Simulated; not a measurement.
# TaSe2Pb, r2SCAN: a self-consistent calculation at fixed positions

Program: an electronic-structure code (development build), plane waves with its own PAW datasets. The cell is a crystal's, with a point defect. It was generated, and needn't be a real material.

## Input

Lengths are in Å, energies in eV and positions fractional. Keys for the starting density, mixing and convergence are left out.

```yaml
crystal:
  lattice:
    - [3.556115, -0.021697, 0.015327]
    - [-1.796847, 3.067562, 0.04402]
    - [0.041658, 0.162208, 9.605333]
  atoms:
    - { symbol: Ta, position: [0.363163, 0.628479, 0.497151] }
    - { symbol: Se, position: [0.016004, 0.038602, 0.309851] }
    - { symbol: Pb, position: [0.998142, 0.946987, 0.666945] }
    - { symbol: Se, position: [0.987807, 0.929953, 0.982151] }
kpoints:
  mp_grid: { grid: [6, 6, 2], shift: [0.0, 0.5, 0.5] }
magnetization:
  spin_polarized: false
scf:
  occupations: { method: fermi_dirac }
  lower_state_search: "off"
hamiltonian:
  pseudopotentials: { kind: paw }
  xc: r2scan
basis:
  ecutwfc: 500
```

## Result

- Free energy: -32819.3672 eV per cell, -8204.8418 eV per atom (its zero depends on the PAW datasets)
- Energy extrapolated to zero smearing: -32819.3156 eV per cell
- Valence electrons: 59
- k-points at the start of the run: 36
- Spin: not polarised

Electrons near each atom are the smooth valence density's integral over a sphere (radii in Å: Ta 1.40, Se 1.40, Pb 1.40). The spheres may overlap, only waves up to 11 Å⁻¹ are summed, and the values aren't ionic charges.

| Atom | Electrons |
|---|---|
| Ta 1 | 11.32 |
| Se 2 | 15.01 |
| Pb 3 | 12.35 |
| Se 4 | 14.57 |

Long-wave Fourier components of the smooth valence density, as the integral over the cell of the density times exp(-iG·r), in electrons:

| h k l | d, Å | Re | Im |
|---|---|---|---|
| 0 0 1 | 9.601 | -8.86 | -1.47 |
| 0 0 2 | 4.801 | 7.65 | 3.39 |
| 0 0 3 | 3.200 | 21.9 | 8.24 |
| 1 -1 0 | 3.090 | 27.9 | 2.05 |
| 1 0 0 | 3.057 | 25.0 | -5.27 |
| 0 1 0 | 3.055 | 23.0 | 9.34 |
| 1 -1 -1 | 2.950 | -0.81 | -6.87 |
| 0 1 1 | 2.940 | 1.82 | -2.88 |
| 1 0 1 | 2.934 | 5.92 | 3.63 |
| 1 -1 1 | 2.933 | 6.99 | -12.3 |
| 1 0 -1 | 2.892 | 8.26 | 8.23 |
| 0 1 -1 | 2.883 | 11.4 | 2.31 |
| 0 1 2 | 2.618 | -2.74 | 11.9 |
| 1 -1 -2 | 2.609 | 0.34 | -1.50 |

This state isn't known to be the ground state.
